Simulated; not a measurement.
# CsS3, a composed functional: a self-consistent calculation at fixed positions

Program: an electronic-structure code (development build), plane waves with its own PAW datasets. The system is an isolated atom, molecule or cluster in a periodic box.

## Input

Lengths are in Å, energies in eV and positions fractional. Keys for the starting density, mixing and convergence are left out.

```yaml
crystal:
  lattice:
    - [11.756949, 0.0, 0.0]
    - [0.0, 14.322551, 0.0]
    - [0.0, 0.0, 14.420369]
  atoms:
    - { symbol: Cs, position: [0.567637781, 0.539281336, 0.509280973] }
    - { symbol: S, position: [0.459933865, 0.646313405, 0.648712574] }
    - { symbol: S, position: [0.430868088, 0.551341981, 0.351287426] }
    - { symbol: S, position: [0.569131912, 0.353686595, 0.562876733] }
kpoints:
  mp_grid: { grid: [1, 1, 1], shift: [0.0, 0.0, 0.0] }
magnetization:
  spin_polarized: false
scf:
  occupations: { method: methfessel_paxton, width: 0.0107 }
  lower_state_search: "off"
hamiltonian:
  pseudopotentials: { kind: paw }
  xc: { exchange: b88, correlation: pbe }
total_charge: 1
basis:
  ecutwfc: 420
```

## Result

- Free energy: -8396.0041 eV per cell, -2099.0010 eV per atom (its zero depends on the PAW datasets)
- Energy extrapolated to zero smearing: -8396.0034 eV per cell
- Valence electrons: 26
- k-points at the start of the run: 1
- Spin: not polarised

Electrons near each atom are the smooth valence density's integral over a sphere (radii in Å: Cs 1.40, S 1.32). The spheres may overlap, only waves up to 11 Å⁻¹ are summed, and the values aren't ionic charges.

| Atom | Electrons |
|---|---|
| Cs 1 | 6.66 |
| S 2 | 4.76 |
| S 3 | 4.77 |
| S 4 | 4.77 |

Long-wave Fourier components of the smooth valence density, as its integral over the cell times exp(-iG·r), in electrons:

| h k l | d, Å | Re | Im |
|---|---|---|---|
| 0 0 1 | 14.420 | -20.0 | 2.64 |
| 0 1 0 | 14.323 | -20.0 | 3.72 |
| 1 0 0 | 11.757 | -22.6 | 1.81 |
| 0 1 1 | 10.162 | 15.0 | -1.71 |
| 0 1 -1 | 10.162 | 16.1 | -1.22 |
| 1 0 1 | 9.112 | 15.5 | -5.45 |
| 1 0 -1 | 9.112 | 19.1 | -0.43 |
| 1 1 0 | 9.087 | 20.2 | -4.86 |
| 1 -1 0 | 9.087 | 14.5 | 2.09 |
| 1 1 1 | 7.688 | -13.0 | 4.95 |
| 1 1 -1 | 7.688 | -17.7 | 2.53 |
| 1 -1 1 | 7.688 | -10.5 | 0.37 |
| 1 -1 -1 | 7.688 | -12.5 | 1.40 |
| 0 0 2 | 7.210 | 7.58 | -4.39 |

This state isn't known to be the ground state.
